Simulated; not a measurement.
# CsCrP2S7, r2SCAN: a self-consistent calculation at fixed positions

Program: an electronic-structure code (development build), plane waves with its own PAW datasets. The cell is a slab in vacuum. It was generated, and needn't be a real material.

## Input

Lengths are in Å, energies in eV and positions fractional. Keys for the starting density, mixing and convergence are left out.

```yaml
crystal:
  lattice:
    - [6.806286, 0.0, 0.0]
    - [0.589802, -6.581992, 0.0]
    - [0.0, 0.0, 22.16234]
  atoms:
    - { symbol: Cs, position: [0.088429, 0.048618, 0.59113278] }
    - { symbol: Cr, position: [0.539992, 0.504606, 0.47124275] }
    - { symbol: P, position: [0.661057, 0.635377, 0.60538237] }
    - { symbol: P, position: [0.470712, 0.03563, 0.4303429] }
    - { symbol: S, position: [0.835854, 0.625265, 0.52561547] }
    - { symbol: S, position: [0.241436, 0.313284, 0.43262754] }
    - { symbol: S, position: [0.39351, 0.501449, 0.57710636] }
    - { symbol: S, position: [0.682475, 0.12481, 0.46392876] }
    - { symbol: S, position: [0.71055, 0.557891, 0.38353351] }
    - { symbol: S, position: [0.327399, 0.811543, 0.46068226] }
    - { symbol: S, position: [0.603296, 0.946629, 0.61646649] }
kpoints:
  mp_grid: { grid: [3, 3, 1], shift: [0.0, 0.0, 0.0] }
magnetization:
  spin_polarized: false
scf:
  occupations: { method: fermi_dirac, width: 0.0515 }
  lower_state_search: "off"
hamiltonian:
  pseudopotentials: { kind: paw }
  xc: r2scan
efield:
  axis: 3
  dipole_correction: true
basis:
  ecutwfc: 500
```

## Result

- Free energy: -16928.2561 eV per cell, -1538.9324 eV per atom (its zero depends on the PAW datasets)
- Energy extrapolated to zero smearing: -16928.2140 eV per cell
- Valence electrons: 75
- k-points at the start of the run: 5
- Spin: not polarised

Electrons near each atom are the smooth valence density's integral over a sphere (radii in Å: Cs 1.40, Cr 1.40, P 1.39, S 1.32). The spheres may overlap, only waves up to 11 Å⁻¹ are summed, and the values aren't ionic charges.

| Atom | Electrons |
|---|---|
| Cs 1 | 6.68 |
| Cr 2 | 13.12 |
| P 3 | 4.84 |
| P 4 | 5.52 |
| S 5 | 5.29 |
| S 6 | 5.12 |
| S 7 | 5.26 |
| S 8 | 5.70 |
| S 9 | 5.01 |
| S 10 | 5.48 |
| S 11 | 5.32 |

Long-wave Fourier components of the smooth valence density, as its integral over the cell times exp(-iG·r), in electrons:

| h k l | d, Å | Re | Im |
|---|---|---|---|
| 0 0 1 | 22.162 | -66.0 | 1.64 |
| 0 0 2 | 11.081 | 43.5 | -0.66 |
| 0 0 3 | 7.387 | -17.9 | -3.75 |
| 1 0 0 | 6.779 | -23.4 | 6.49 |
| 0 1 0 | 6.582 | -9.87 | 3.99 |
| 1 0 1 | 6.483 | 21.1 | -1.89 |
| 1 0 -1 | 6.483 | 21.3 | -8.12 |
| 0 1 1 | 6.310 | 6.75 | 2.46 |
| 0 1 -1 | 6.310 | 12.9 | -8.70 |
| 1 0 2 | 5.783 | -15.2 | -4.76 |
| 1 0 -2 | 5.783 | -15.8 | 8.35 |
| 0 1 2 | 5.659 | -4.57 | -6.66 |
| 0 1 -2 | 5.659 | -14.8 | 9.06 |
| 0 0 4 | 5.541 | -1.14 | 10.1 |

This state isn't known to be the ground state.
